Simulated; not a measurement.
# Br8N8Hf8, PBE: a self-consistent calculation at fixed positions

Program: an electronic-structure code (development build), plane waves with its own PAW datasets. The cell is disordered. It was generated, and needn't be a real material.

## Input

Lengths are in Å, energies in eV and positions fractional. Keys for the starting density, mixing and convergence are left out.

```yaml
crystal:
  lattice:
    - [7.417006, 1.621451, -0.789612]
    - [0.127014, 7.540187, -2.43058]
    - [0.386157, 0.094729, 9.063786]
  atoms:
    - { symbol: Br, position: [0.048585, 0.852897, 0.764062] }
    - { symbol: Br, position: [0.369473, 0.344533, 0.529789] }
    - { symbol: Br, position: [0.610682, 0.320759, 0.731504] }
    - { symbol: Br, position: [0.023773, 0.201083, 0.78355] }
    - { symbol: Br, position: [0.356522, 0.780234, 0.94362] }
    - { symbol: Br, position: [0.722517, 0.043002, 0.145405] }
    - { symbol: Br, position: [0.967632, 0.76964, 0.164782] }
    - { symbol: Br, position: [0.36592, 0.115935, 0.113779] }
    - { symbol: "N", position: [0.073143, 0.293317, 0.108884] }
    - { symbol: "N", position: [0.352965, 0.663495, 0.219358] }
    - { symbol: "N", position: [0.928347, 0.274121, 0.414319] }
    - { symbol: "N", position: [0.085847, 0.52369, 0.954442] }
    - { symbol: "N", position: [0.201987, 0.400314, 0.747826] }
    - { symbol: "N", position: [0.922047, 0.121916, 0.985989] }
    - { symbol: "N", position: [0.33356, 0.165649, 0.778982] }
    - { symbol: "N", position: [0.730344, 0.70101, 0.467417] }
    - { symbol: Hf, position: [0.080293, 0.551743, 0.379927] }
    - { symbol: Hf, position: [0.238167, 0.013998, 0.377323] }
    - { symbol: Hf, position: [0.600592, 0.416167, 0.317785] }
    - { symbol: Hf, position: [0.393556, 0.742188, 0.6044] }
    - { symbol: Hf, position: [0.860305, 0.537899, 0.684731] }
    - { symbol: Hf, position: [0.763193, 0.488344, 0.02375] }
    - { symbol: Hf, position: [0.660145, 0.981078, 0.817019] }
    - { symbol: Hf, position: [0.827224, 0.005737, 0.48634] }
kpoints:
  mp_grid: { grid: [3, 3, 2], shift: [0.5, 0.5, 0.5] }
magnetization:
  spin_polarized: false
scf:
  occupations: { method: fermi_dirac }
  lower_state_search: "off"
hamiltonian:
  pseudopotentials: { kind: paw }
  xc: pbe
basis:
  ecutwfc: 420
```

## Result

- Free energy: -151081.2975 eV per cell, -6295.0541 eV per atom (its zero depends on the PAW datasets)
- Energy extrapolated to zero smearing: -151080.9867 eV per cell
- Valence electrons: 304
- k-points at the start of the run: 9
- Spin: not polarised

Electrons near each atom are the smooth valence density's integral over a sphere (radii in Å: Br 1.40, N 1.02, Hf 1.40). The spheres may overlap, only waves up to 11 Å⁻¹ are summed, and the values aren't ionic charges.

| Atom | Electrons |
|---|---|
| Br 1 | 6.13 |
| Br 2 | 6.20 |
| Br 3 | 6.18 |
| Br 4 | 6.08 |
| Br 5 | 6.04 |
| Br 6 | 6.20 |
| Br 7 | 6.14 |
| Br 8 | 6.07 |
| N 9 | 4.32 |
| N 10 | 4.32 |
| N 11 | 4.45 |
| N 12 | 4.32 |
| N 13 | 4.38 |
| N 14 | 4.39 |
| N 15 | 4.35 |
| N 16 | 4.44 |
| Hf 17 | 23.52 |
| Hf 18 | 23.49 |
| Hf 19 | 23.59 |
| Hf 20 | 23.66 |
| Hf 21 | 23.59 |
| Hf 22 | 23.57 |
| Hf 23 | 23.64 |
| Hf 24 | 23.58 |

Long-wave Fourier components of the smooth valence density, as its integral over the cell times exp(-iG·r), in electrons:

| h k l | d, Å | Re | Im |
|---|---|---|---|
| 0 0 1 | 8.665 | -46.1 | 5.43 |
| 1 0 0 | 7.391 | 12.6 | 34.2 |
| 0 1 0 | 7.342 | -17.2 | 8.36 |
| 0 1 -1 | 6.632 | 9.87 | -31.6 |
| 1 1 0 | 5.987 | -0.69 | -19.0 |
| 1 0 1 | 5.666 | -26.2 | 17.2 |
| 1 0 -1 | 5.582 | 16.7 | 29.9 |
| 1 1 -1 | 5.542 | -16.3 | 17.2 |
| 0 1 1 | 4.938 | -23.6 | -2.52 |
| 1 -1 0 | 4.672 | -29.9 | -12.5 |
| 1 -1 1 | 4.494 | -39.2 | -25.0 |
| 1 1 1 | 4.478 | -18.3 | -36.8 |
| 0 0 2 | 4.333 | 0.37 | 29.1 |
| 0 1 -2 | 4.321 | -12.7 | -14.7 |

This state isn't known to be the ground state.
